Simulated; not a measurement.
# Pt2S2Tl, PBE: a self-consistent calculation at fixed positions

Program: an electronic-structure code (development build), plane waves with its own PAW datasets. The cell is a known structure type with other elements put in, then strained and with its atoms displaced. It was generated, and needn't be a real material.

## Input

Lengths are in Å, energies in eV and positions fractional. Keys for the starting density, mixing and convergence are left out.

```yaml
crystal:
  lattice:
    - [0.032352, 3.881411, -0.022206]
    - [3.882036, 0.032352, 0.009413]
    - [1.940868, 1.995394, -6.647084]
  atoms:
    - { symbol: Pt, position: [0.716708, 0.316037, 0.484404] }
    - { symbol: Pt, position: [0.22676, 0.731986, 0.494185] }
    - { symbol: S, position: [0.409934, 0.439901, 0.269128] }
    - { symbol: S, position: [0.624823, 0.747614, 0.65748] }
    - { symbol: Tl, position: [0.018442, 0.965195, 0.983042] }
kpoints:
  mp_grid: { grid: [5, 5, 3], shift: [0.0, 0.0, 0.0] }
magnetization:
  spin_polarized: false
scf:
  occupations: { method: fermi_dirac }
  lower_state_search: "off"
hamiltonian:
  pseudopotentials: { kind: paw }
  xc: pbe
basis:
  ecutwfc: 420
```

## Result

- Free energy: -38292.2812 eV per cell, -7658.4562 eV per atom (its zero depends on the PAW datasets)
- Energy extrapolated to zero smearing: -38292.2196 eV per cell
- Valence electrons: 61
- k-points at the start of the run: 38
- Spin: not polarised

Electrons near each atom are the smooth valence density's integral over a sphere (radii in Å: Pt 1.40, S 1.32, Tl 1.40). The spheres may overlap, only waves up to 11 Å⁻¹ are summed, and the values aren't ionic charges.

| Atom | Electrons |
|---|---|
| Pt 1 | 17.63 |
| Pt 2 | 17.61 |
| S 3 | 5.80 |
| S 4 | 6.02 |
| Tl 5 | 11.16 |

Long-wave Fourier components of the smooth valence density, as its integral over the cell times exp(-iG·r), in electrons:

| h k l | d, Å | Re | Im |
|---|---|---|---|
| 0 0 1 | 6.640 | -24.3 | -1.78 |
| 1 0 1 | 3.737 | 7.73 | 0.10 |
| 0 1 0 | 3.731 | -1.75 | 4.94 |
| 0 1 1 | 3.721 | 10.1 | 3.62 |
| 1 0 0 | 3.713 | 2.09 | -0.59 |
| 0 0 2 | 3.320 | 26.6 | 2.68 |
| 1 0 2 | 2.935 | 9.45 | 1.75 |
| 0 1 -1 | 2.926 | 15.9 | -3.97 |
| 0 1 2 | 2.911 | 6.46 | 2.30 |
| 1 0 -1 | 2.902 | 10.3 | -2.78 |
| 1 1 1 | 2.768 | -9.58 | -2.51 |
| 1 -1 0 | 2.722 | -8.31 | -6.17 |
| 1 1 2 | 2.559 | 21.2 | 5.28 |
| 1 1 0 | 2.550 | 23.2 | 1.20 |

This state isn't known to be the ground state.
